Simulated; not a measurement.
# Nd2O2F2, LDA: a self-consistent calculation at fixed positions

Program: an electronic-structure code (development build), plane waves with its own PAW datasets. The cell is a known structure type with other elements put in, at an estimated volume. It was generated, and needn't be a real material.

## Input

Lengths are in Å, energies in eV and positions fractional. Keys for the starting density, mixing and convergence are left out.

```yaml
crystal:
  lattice:
    - [3.9965121, 0.0, 0.0]
    - [0.0, 3.9965121, 0.0]
    - [0.0, 0.0, 5.71684002]
  atoms:
    - { symbol: Nd, position: [0.0, 0.5, 0.778], spin: 3, spin_axis: [-0.62115, 0.06943, -0.78061] }
    - { symbol: Nd, position: [0.5, 0.0, 0.222], spin: 3, spin_axis: [0.09156, 0.25993, -0.96128] }
    - { symbol: O, position: [0.0, 0.0, 0.5] }
    - { symbol: O, position: [0.5, 0.5, 0.5] }
    - { symbol: F, position: [0.0, 0.0, 0.0] }
    - { symbol: F, position: [0.5, 0.5, 0.0] }
kpoints:
  mp_grid: { grid: [5, 5, 3], shift: [0.0, 0.0, 0.0] }
magnetization:
  noncollinear: true
  spin_orbit: false
scf:
  occupations: { method: fermi_dirac, width: 0.0545 }
hamiltonian:
  pseudopotentials: { kind: paw }
  xc: lda
basis:
  ecutwfc: 420
```

## Result

- Free energy: -16994.4031 eV per cell, -2832.4005 eV per atom (its zero depends on the PAW datasets)
- Energy extrapolated to zero smearing: -16994.2970 eV per cell
- Valence electrons: 54
- k-points at the start of the run: 12
- Spin: spinor wavefunctions
- Total spin moment of the cell: about (-1.7, 1.1, -5.7) μB

Electrons near each atom are the smooth valence density's integral over a sphere (radii in Å: Nd 1.40, O 0.95, F 0.96). The spheres may overlap, only waves up to 11 Å⁻¹ are summed, and the values aren't ionic charges. The spin moments are the program's own, under a smooth weight round each atom that overlaps its neighbours', so an atom can show some of a neighbour's spin and they needn't add up to the total.

| Atom | Electrons | Spin moment (x, y, z), μB |
|---|---|---|
| Nd 1 | 11.53 | -0.84, 0.52, -2.75 |
| Nd 2 | 11.53 | -0.83, 0.52, -2.75 |
| O 3 | 5.51 | 0.04, -0.03, 0.14 |
| O 4 | 5.51 | 0.04, -0.03, 0.14 |
| F 5 | 6.75 | -0.03, 0.02, -0.09 |
| F 6 | 6.75 | -0.03, 0.02, -0.09 |

Long-wave Fourier components of the smooth valence density, as the integral over the cell of the density times exp(-iG·r), in electrons:

| h k l | d, Å | Re | Im |
|---|---|---|---|
| 0 0 1 | 5.717 | 5.32 | 0.00 |
| 0 1 1 | 3.276 | 0.00 | -14.4 |
| 0 1 -1 | 3.276 | 0.00 | 14.4 |
| 1 0 1 | 3.276 | 0.00 | 14.4 |
| 1 0 -1 | 3.276 | 0.00 | -14.4 |
| 0 0 2 | 2.858 | 7.78 | 0.00 |
| 1 1 0 | 2.826 | 7.04 | 0.00 |
| 1 -1 0 | 2.826 | 7.04 | 0.00 |
| 1 1 1 | 2.533 | 0.13 | 0.00 |
| 1 1 -1 | 2.533 | 0.13 | 0.00 |
| 1 -1 1 | 2.533 | 0.13 | 0.00 |
| 1 -1 -1 | 2.533 | 0.13 | 0.00 |
| 0 1 2 | 2.325 | 0.00 | -3.32 |
| 0 1 -2 | 2.325 | 0.00 | 3.32 |

This state isn't known to be the ground state. An open f shell has many self-consistent states, and a run often ends in a higher one.
